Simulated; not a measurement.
# Eu4Se7Ge2, PBE: a self-consistent calculation at fixed positions

Program: an electronic-structure code (development build), plane waves with its own PAW datasets. The cell is a crystal's, with a point defect. It was generated, and needn't be a real material.

## Input

Lengths are in Å, energies in eV and positions fractional. Keys for the starting density, mixing and convergence are left out.

```yaml
crystal:
  lattice:
    - [7.082491, -0.017573, 0.000256]
    - [-0.017802, 7.198965, 0.00583]
    - [-2.656574, 0.01319, 8.098364]
  atoms:
    - { symbol: Eu, position: [0.719776, 0.247582, 0.023475] }
    - { symbol: Eu, position: [0.277041, 0.728746, 0.947465] }
    - { symbol: Eu, position: [0.734014, 0.171582, 0.525072] }
    - { symbol: Eu, position: [0.238042, 0.754158, 0.395371] }
    - { symbol: Se, position: [0.087859, 0.274051, 0.393159] }
    - { symbol: Se, position: [0.046222, 0.296038, 0.914003] }
    - { symbol: Se, position: [0.9338, 0.824326, 0.132393] }
    - { symbol: Se, position: [0.534185, 0.510201, 0.284867] }
    - { symbol: Se, position: [0.488244, 0.954603, 0.726636] }
    - { symbol: Ge, position: [0.218599, 0.246434, 0.172517] }
    - { symbol: Ge, position: [0.73853, 0.757937, 0.797503] }
    - { symbol: Se, position: [0.498371, 0.960265, 0.254693] }
    - { symbol: Se, position: [0.528194, 0.486139, 0.76028] }
kpoints:
  mp_grid: { grid: [3, 3, 3], shift: [0.0, 0.0, 0.0] }
magnetization:
  spin_polarized: false
scf:
  occupations: { method: fermi_dirac }
  lower_state_search: "off"
hamiltonian:
  pseudopotentials: { kind: paw }
  xc: pbe
basis:
  ecutwfc: 420
```

## Result

- Free energy: -81925.3859 eV per cell, -6301.9528 eV per atom (its zero depends on the PAW datasets)
- Energy extrapolated to zero smearing: -81923.5431 eV per cell
- Valence electrons: 208
- k-points at the start of the run: 14
- Spin: not polarised

Electrons near each atom are the smooth valence density's integral over a sphere (radii in Å: Eu 1.40, Se 1.40, Ge 1.40). The spheres may overlap, only waves up to 11 Å⁻¹ are summed, and the values aren't ionic charges.

| Atom | Electrons |
|---|---|
| Eu 1 | 14.70 |
| Eu 2 | 14.65 |
| Eu 3 | 14.69 |
| Eu 4 | 14.77 |
| Se 5 | 15.00 |
| Se 6 | 15.20 |
| Se 7 | 15.02 |
| Se 8 | 14.89 |
| Se 9 | 15.19 |
| Ge 10 | 13.03 |
| Ge 11 | 12.99 |
| Se 12 | 15.03 |
| Se 13 | 15.07 |

Long-wave Fourier components of the smooth valence density, as its integral over the cell times exp(-iG·r), in electrons:

| h k l | d, Å | Re | Im |
|---|---|---|---|
| 0 0 1 | 8.098 | 18.7 | -16.1 |
| 0 1 0 | 7.199 | 5.77 | -6.51 |
| 1 0 0 | 6.730 | -22.3 | -1.28 |
| 1 0 -1 | 6.215 | 36.5 | 16.7 |
| 0 1 1 | 5.385 | -14.7 | -0.39 |
| 0 1 -1 | 5.376 | 3.54 | 10.7 |
| 1 -1 0 | 4.926 | -11.3 | 26.9 |
| 1 1 0 | 4.906 | 11.8 | -14.2 |
| 1 -1 -1 | 4.716 | 16.0 | 0.76 |
| 1 1 -1 | 4.692 | -9.40 | 5.00 |
| 1 0 1 | 4.528 | -10.2 | -12.0 |
| 1 0 -2 | 4.076 | 27.0 | -4.46 |
| 0 0 2 | 4.049 | -22.0 | 24.1 |
| 1 -1 1 | 3.836 | 3.24 | -10.6 |

This state isn't known to be the ground state.
